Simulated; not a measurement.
# ZrO2, PBE with spin-orbit coupling: a self-consistent calculation at fixed positions

Program: an electronic-structure code (development build), plane waves with its own PAW datasets. The cell matches entry 2101234 of the Crystallography Open Database, at 1.009 times its volume per atom.

## Input

Lengths are in Å, energies in eV and positions fractional. Keys for the starting density, mixing and convergence are left out.

```yaml
crystal:
  lattice:
    - [0.0, 2.57904097, 2.57904097]
    - [2.57904097, 0.0, 2.57904097]
    - [2.57904097, 2.57904097, 0.0]
  atoms:
    - { symbol: Zr, position: [0.0, 0.0, 0.0] }
    - { symbol: O, position: [0.25, 0.25, 0.25] }
    - { symbol: O, position: [0.75, 0.75, 0.75] }
kpoints:
  mp_grid: { grid: [6, 6, 6], shift: [0.0, 0.0, 0.0] }
magnetization:
  noncollinear: true
  spin_orbit: true
scf:
  occupations: { method: methfessel_paxton, width: 0.0199 }
hamiltonian:
  pseudopotentials: { kind: paw_fr }
  xc: pbe
basis:
  ecutwfc: 420
```

## Result

- Free energy: -5324.6626 eV per cell, -1774.8875 eV per atom (its zero depends on the PAW datasets)
- Energy extrapolated to zero smearing: -5324.6626 eV per cell
- Valence electrons: 24
- k-points at the start of the run: 16
- Spin: spinor wavefunctions, with every site's spin moment under 0.01 μB

Electrons near each atom are the smooth valence density's integral over a sphere (radii in Å: Zr 1.40, O 0.95). The spheres may overlap, only waves up to 11 Å⁻¹ are summed, and the values aren't ionic charges.

| Atom | Electrons |
|---|---|
| Zr 1 | 10.05 |
| O 2 | 5.76 |
| O 3 | 5.76 |

Long-wave Fourier components of the smooth valence density, as its integral over the cell times exp(-iG·r), in electrons:

| h k l | d, Å | Re | Im |
|---|---|---|---|
| 0 1 0 | 2.978 | 5.80 | 0.00 |
| 1 0 0 | 2.978 | 5.80 | 0.00 |
| 1 1 1 | 2.978 | 5.80 | 0.00 |
| 0 0 1 | 2.978 | 5.80 | 0.00 |
| 0 1 1 | 2.579 | -3.33 | 0.00 |
| 1 0 1 | 2.579 | -3.33 | 0.00 |
| 1 1 0 | 2.579 | -3.33 | 0.00 |
| 1 -1 0 | 1.824 | 7.90 | 0.00 |
| 1 2 1 | 1.824 | 7.90 | 0.00 |
| 2 1 1 | 1.824 | 7.90 | 0.00 |
| 0 1 -1 | 1.824 | 7.90 | 0.00 |
| 1 0 -1 | 1.824 | 7.90 | 0.00 |
| 1 1 2 | 1.824 | 7.90 | 0.00 |
| 0 2 1 | 1.555 | 1.61 | 0.00 |

This state isn't known to be the ground state.
